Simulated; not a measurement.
# Al2W2O8, PBE: a self-consistent calculation at fixed positions

Program: an electronic-structure code (development build), plane waves with its own PAW datasets. The cell is disordered. It was generated, and needn't be a real material.

## Input

Lengths are in Å, energies in eV and positions fractional. Keys for the starting density, mixing and convergence are left out.

```yaml
crystal:
  lattice:
    - [5.434797, -0.125695, 0.017825]
    - [-0.055057, 4.889427, 0.079272]
    - [0.422017, -0.756009, 4.681444]
  atoms:
    - { symbol: Al, position: [0.142117, 0.743848, 0.306804] }
    - { symbol: Al, position: [0.698235, 0.373296, 0.893524] }
    - { symbol: W, position: [0.410143, 0.740157, 0.739145] }
    - { symbol: W, position: [0.891622, 0.895996, 0.92361] }
    - { symbol: O, position: [0.72463, 0.121574, 0.476286] }
    - { symbol: O, position: [0.264927, 0.357412, 0.34425] }
    - { symbol: O, position: [0.361598, 0.177964, 0.018446] }
    - { symbol: O, position: [0.586649, 0.381928, 0.332845] }
    - { symbol: O, position: [0.079131, 0.424978, 0.66676] }
    - { symbol: O, position: [0.181493, 0.095619, 0.606842] }
    - { symbol: O, position: [0.510417, 0.907089, 0.291328] }
    - { symbol: O, position: [0.081131, 0.343991, 0.014362] }
kpoints:
  mp_grid: { grid: [4, 4, 4], shift: [0.0, 0.5, 0.5] }
magnetization:
  spin_polarized: false
scf:
  occupations: { method: fermi_dirac }
  lower_state_search: "off"
hamiltonian:
  pseudopotentials: { kind: paw }
  xc: pbe
basis:
  ecutwfc: 420
```

## Result

- Free energy: -26354.0826 eV per cell, -2196.1735 eV per atom (its zero depends on the PAW datasets)
- Energy extrapolated to zero smearing: -26353.9579 eV per cell
- Valence electrons: 82
- k-points at the start of the run: 32
- Spin: not polarised

Electrons near each atom are the smooth valence density's integral over a sphere (radii in Å: Al 1.40, W 1.40, O 0.95). The spheres may overlap, only waves up to 11 Å⁻¹ are summed, and the values aren't ionic charges.

| Atom | Electrons |
|---|---|
| Al 1 | 2.45 |
| Al 2 | 2.47 |
| W 3 | 12.13 |
| W 4 | 12.21 |
| O 5 | 5.41 |
| O 6 | 5.52 |
| O 7 | 5.51 |
| O 8 | 5.46 |
| O 9 | 5.53 |
| O 10 | 5.57 |
| O 11 | 5.48 |
| O 12 | 5.52 |

Long-wave Fourier components of the smooth valence density, as its integral over the cell times exp(-iG·r), in electrons:

| h k l | d, Å | Re | Im |
|---|---|---|---|
| 1 0 0 | 5.410 | -3.37 | -9.70 |
| 0 1 0 | 4.838 | 6.79 | -5.34 |
| 0 0 1 | 4.691 | 0.90 | 6.70 |
| 1 0 1 | 3.717 | 12.0 | 10.1 |
| 1 -1 0 | 3.645 | 4.12 | 12.0 |
| 0 1 -1 | 3.635 | 14.1 | 2.46 |
| 1 1 0 | 3.570 | -6.06 | 1.61 |
| 1 0 -1 | 3.394 | 3.31 | -7.45 |
| 0 1 1 | 3.153 | -7.39 | 6.46 |
| 1 -1 1 | 3.146 | 1.11 | -2.79 |
| 1 1 -1 | 2.903 | -12.4 | 0.15 |
| 1 1 1 | 2.783 | 1.00 | 6.97 |
| 2 0 0 | 2.705 | 2.87 | 1.01 |
| 1 -1 -1 | 2.669 | 12.9 | -2.32 |

This state isn't known to be the ground state.
